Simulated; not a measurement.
# Ca2Ir2Ga4, PBE: a self-consistent calculation at fixed positions

Program: an electronic-structure code (development build), plane waves with its own PAW datasets. The cell is a known structure type with other elements put in, then strained and with its atoms displaced. It was generated, and needn't be a real material.

## Input

Lengths are in Å, energies in eV and positions fractional. Keys for the starting density, mixing and convergence are left out.

```yaml
crystal:
  lattice:
    - [3.990726, -0.025471, -0.023519]
    - [2.027891, -5.080954, -0.047482]
    - [0.040336, -0.047974, -6.86734]
  atoms:
    - { symbol: Ca, position: [0.426321, 0.143852, 0.244427] }
    - { symbol: Ca, position: [0.528002, 0.895167, 0.762734] }
    - { symbol: Ir, position: [0.289127, 0.429176, 0.7404] }
    - { symbol: Ir, position: [0.740221, 0.587364, 0.243163] }
    - { symbol: Ga, position: [0.141639, 0.708634, 0.423408] }
    - { symbol: Ga, position: [0.821648, 0.334599, 0.937725] }
    - { symbol: Ga, position: [0.859075, 0.321822, 0.569948] }
    - { symbol: Ga, position: [0.192933, 0.661025, 0.076423] }
kpoints:
  mp_grid: { grid: [5, 4, 3], shift: [0.0, 0.0, 0.0] }
magnetization:
  spin_polarized: false
scf:
  occupations: { method: methfessel_paxton, width: 0.0109 }
  lower_state_search: "off"
hamiltonian:
  pseudopotentials: { kind: paw }
  xc: pbe
basis:
  ecutwfc: 420
```

## Result

- Free energy: -42639.0104 eV per cell, -5329.8763 eV per atom (its zero depends on the PAW datasets)
- Energy extrapolated to zero smearing: -42639.0103 eV per cell
- Valence electrons: 106
- k-points at the start of the run: 31
- Spin: not polarised

Electrons near each atom are the smooth valence density's integral over a sphere (radii in Å: Ca 1.40, Ir 1.40, Ga 1.40). The spheres may overlap, only waves up to 11 Å⁻¹ are summed, and the values aren't ionic charges.

| Atom | Electrons |
|---|---|
| Ca 1 | 8.64 |
| Ca 2 | 8.63 |
| Ir 3 | 16.39 |
| Ir 4 | 16.51 |
| Ga 5 | 12.51 |
| Ga 6 | 12.56 |
| Ga 7 | 12.55 |
| Ga 8 | 12.75 |

Long-wave Fourier components of the smooth valence density, as its integral over the cell times exp(-iG·r), in electrons:

| h k l | d, Å | Re | Im |
|---|---|---|---|
| 0 0 1 | 6.867 | 0.96 | -1.45 |
| 0 1 0 | 5.067 | -33.0 | 0.49 |
| 0 1 1 | 4.105 | 16.0 | 0.28 |
| 0 1 -1 | 4.051 | -21.0 | -0.58 |
| 1 1 0 | 3.729 | 2.09 | -0.46 |
| 1 0 0 | 3.697 | 4.63 | -1.86 |
| 0 0 2 | 3.433 | -10.7 | -2.41 |
| 1 1 1 | 3.299 | -0.41 | 0.75 |
| 1 0 1 | 3.263 | -0.83 | -1.69 |
| 1 1 -1 | 3.255 | 1.80 | -2.33 |
| 1 0 -1 | 3.247 | -8.08 | 3.69 |
| 0 1 2 | 2.861 | -3.03 | 2.80 |
| 0 1 -2 | 2.824 | 1.91 | -5.16 |
| 1 2 0 | 2.595 | -23.5 | 1.32 |

This state isn't known to be the ground state.
